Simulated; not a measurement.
# HfH4, a composed functional: a self-consistent calculation at fixed positions

Program: an electronic-structure code (development build), plane waves with its own PAW datasets. The system is an isolated atom, molecule or cluster in a periodic box.

## Input

Lengths are in Å, energies in eV and positions fractional. Keys for the starting density, mixing and convergence are left out.

```yaml
crystal:
  lattice:
    - [10.1171, 0.0, 0.0]
    - [0.0, 10.1171, 0.0]
    - [0.0, 0.0, 10.1171]
  atoms:
    - { symbol: Hf, position: [0.5, 0.5, 0.5] }
    - { symbol: H, position: [0.613510554, 0.613510554, 0.613510554] }
    - { symbol: H, position: [0.613510554, 0.386489446, 0.386489446] }
    - { symbol: H, position: [0.386489446, 0.613510554, 0.386489446] }
    - { symbol: H, position: [0.386489446, 0.386489446, 0.613510554] }
kpoints:
  mp_grid: { grid: [1, 1, 1], shift: [0.0, 0.0, 0.0] }
magnetization:
  spin_polarized: false
scf:
  occupations: { method: fermi_dirac, width: 0.0985 }
  lower_state_search: "off"
hamiltonian:
  pseudopotentials: { kind: paw }
  xc: { exchange: r2scan, correlation: pbe }
basis:
  ecutwfc: 500
```

## Result

- Free energy: -15791.9453 eV per cell, -3158.3891 eV per atom (its zero depends on the PAW datasets)
- Energy extrapolated to zero smearing: -15791.9453 eV per cell
- Valence electrons: 30
- k-points at the start of the run: 1
- Spin: not polarised

Electrons near each atom are the smooth valence density's integral over a sphere (radii in Å: Hf 1.40, H 0.66). The spheres may overlap, only waves up to 11 Å⁻¹ are summed, and the values aren't ionic charges.

| Atom | Electrons |
|---|---|
| Hf 1 | 23.63 |
| H 2 | 0.65 |
| H 3 | 0.65 |
| H 4 | 0.65 |
| H 5 | 0.65 |

Long-wave Fourier components of the smooth valence density, as its integral over the cell times exp(-iG·r), in electrons:

| h k l | d, Å | Re | Im |
|---|---|---|---|
| 0 0 1 | 10.117 | -27.7 | 0.00 |
| 0 1 0 | 10.117 | -27.7 | 0.00 |
| 1 0 0 | 10.117 | -27.7 | 0.00 |
| 0 1 1 | 7.154 | 25.8 | 0.00 |
| 0 1 -1 | 7.154 | 25.8 | 0.00 |
| 1 0 1 | 7.154 | 25.8 | 0.00 |
| 1 0 -1 | 7.154 | 25.8 | 0.00 |
| 1 1 0 | 7.154 | 25.8 | 0.00 |
| 1 -1 0 | 7.154 | 25.8 | 0.00 |
| 1 1 1 | 5.841 | -24.3 | -1.26 |
| 1 1 -1 | 5.841 | -24.3 | 1.26 |
| 1 -1 1 | 5.841 | -24.3 | 1.26 |
| 1 -1 -1 | 5.841 | -24.3 | -1.26 |
| 0 0 2 | 5.059 | 22.3 | 0.00 |

This state isn't known to be the ground state.
